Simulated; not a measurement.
# Al2O2W2, r2SCAN0: a self-consistent calculation at fixed positions

Program: an electronic-structure code (development build), plane waves with its own PAW datasets. The cell is a known structure type with other elements put in, at an estimated volume. It was generated, and needn't be a real material.

## Input

Lengths are in Å, energies in eV and positions fractional. Keys for the starting density, mixing and convergence are left out.

```yaml
crystal:
  lattice:
    - [3.387761, 0.0, 0.0]
    - [0.0, 3.378403, 0.0]
    - [0.0, 0.0, 7.177936]
  atoms:
    - { symbol: Al, position: [0.0, 0.5, 0.07] }
    - { symbol: Al, position: [0.5, 0.0, 0.93] }
    - { symbol: O, position: [0.0, 0.0, 0.94] }
    - { symbol: O, position: [0.5, 0.5, 0.06] }
    - { symbol: W, position: [0.0, 0.0, 0.3] }
    - { symbol: W, position: [0.5, 0.5, 0.7] }
kpoints:
  mp_grid: { grid: [3, 3, 2], shift: [0, 0, 0] }
magnetization:
  spin_polarized: false
scf:
  occupations: { method: fermi_dirac, width: 0.0206 }
hamiltonian:
  pseudopotentials: { kind: paw }
  xc: r2scan0
basis:
  ecutwfc: 500
```

## Result

The hybrid ran on the mesh above. Its free energy and density were then corrected to a 5×5×3 mesh, by adding the change that an r2SCAN run showed between the two meshes.

- Free energy: -22990.7570 eV per cell, -3831.7928 eV per atom (its zero depends on the PAW datasets)
- Valence electrons: 46
- k-points at the start of the run: 8
- Spin: not polarised

Electrons near each atom are the smooth valence density's integral over a sphere (radii in Å: Al 1.40, O 0.95, W 1.40). The spheres may overlap, only waves up to 11 Å⁻¹ are summed, and the values aren't ionic charges.

| Atom | Electrons |
|---|---|
| Al 1 | 5.09 |
| Al 2 | 5.09 |
| O 3 | 6.05 |
| O 4 | 6.05 |
| W 5 | 12.22 |
| W 6 | 12.22 |

Long-wave Fourier components of the smooth valence density, as its integral over the cell times exp(-iG·r), in electrons:

| h k l | d, Å | Re | Im |
|---|---|---|---|
| 0 0 1 | 7.178 | 6.91 | 0.00 |
| 0 0 2 | 3.589 | -6.20 | 0.00 |
| 1 0 1 | 3.064 | 0.00 | -11.5 |
| 1 0 -1 | 3.064 | 0.00 | 11.5 |
| 0 1 1 | 3.057 | 0.00 | -10.2 |
| 0 1 -1 | 3.057 | 0.00 | 10.2 |
| 1 0 2 | 2.464 | 0.00 | 11.4 |
| 1 0 -2 | 2.464 | 0.00 | -11.4 |
| 0 1 2 | 2.460 | 0.00 | 12.1 |
| 0 1 -2 | 2.460 | 0.00 | -12.1 |
| 0 0 3 | 2.393 | 11.5 | 0.00 |
| 1 1 0 | 2.392 | 17.9 | 0.00 |
| 1 -1 0 | 2.392 | 17.9 | 0.00 |
| 1 1 1 | 2.269 | 3.64 | 0.00 |

This state isn't known to be the ground state.
